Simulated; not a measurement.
# As2I5, PBE: a self-consistent calculation at fixed positions

Program: an electronic-structure code (development build), plane waves with its own PAW datasets. The cell is a crystal's, with a point defect. It was generated, and needn't be a real material.

## Input

Lengths are in Å, energies in eV and positions fractional. Keys for the starting density, mixing and convergence are left out.

```yaml
crystal:
  lattice:
    - [3.112757, -2.504448, -6.033382]
    - [-0.025404, 4.041696, -6.047595]
    - [5.082899, 6.528263, 0.008573]
  atoms:
    - { symbol: As, position: [0.234826, 0.587585, 0.623023] }
    - { symbol: As, position: [0.792247, 0.392159, 0.412878] }
    - { symbol: I, position: [0.427684, 0.841588, 0.253767] }
    - { symbol: I, position: [0.738862, 0.188521, 0.247904] }
    - { symbol: I, position: [0.038079, 0.516964, 0.212053] }
    - { symbol: I, position: [0.239202, 0.813549, 0.757027] }
    - { symbol: I, position: [0.921913, 0.520648, 0.741894] }
kpoints:
  mp_grid: { grid: [3, 4, 3], shift: [0.5, 0.0, 0.5] }
magnetization:
  spin_polarized: false
scf:
  occupations: { method: gaussian, width: 0.1107 }
  lower_state_search: "off"
hamiltonian:
  pseudopotentials: { kind: paw }
  xc: pbe
basis:
  ecutwfc: 420
```

## Result

- Free energy: -47276.6382 eV per cell, -6753.8055 eV per atom (its zero depends on the PAW datasets)
- Energy extrapolated to zero smearing: -47276.6093 eV per cell
- Valence electrons: 115
- k-points at the start of the run: 19
- Spin: not polarised

Electrons near each atom are the smooth valence density's integral over a sphere (radii in Å: As 1.40, I 1.40). The spheres may overlap, only waves up to 11 Å⁻¹ are summed, and the values aren't ionic charges.

| Atom | Electrons |
|---|---|
| As 1 | 13.89 |
| As 2 | 13.79 |
| I 3 | 15.05 |
| I 4 | 15.07 |
| I 5 | 15.05 |
| I 6 | 15.14 |
| I 7 | 15.05 |

Long-wave Fourier components of the smooth valence density, as its integral over the cell times exp(-iG·r), in electrons:

| h k l | d, Å | Re | Im |
|---|---|---|---|
| 0 0 1 | 7.125 | -18.1 | -12.5 |
| 0 1 1 | 6.045 | -10.0 | -8.23 |
| 1 1 0 | 6.044 | 8.72 | -13.2 |
| 1 0 0 | 5.998 | 18.7 | -3.40 |
| 1 0 -1 | 5.434 | -28.3 | -15.7 |
| 0 1 0 | 5.428 | -30.6 | 13.9 |
| 1 1 1 | 5.390 | -17.9 | 6.62 |
| 1 1 -1 | 4.092 | -1.91 | 0.02 |
| 0 1 2 | 4.077 | 14.3 | -6.78 |
| 1 0 1 | 4.045 | 23.7 | 8.87 |
| 1 2 1 | 3.637 | -7.51 | -11.2 |
| 1 -1 -1 | 3.630 | -3.65 | -12.9 |
| 2 1 0 | 3.618 | -8.73 | 5.13 |
| 0 0 2 | 3.563 | -50.8 | -6.37 |

This state isn't known to be the ground state.
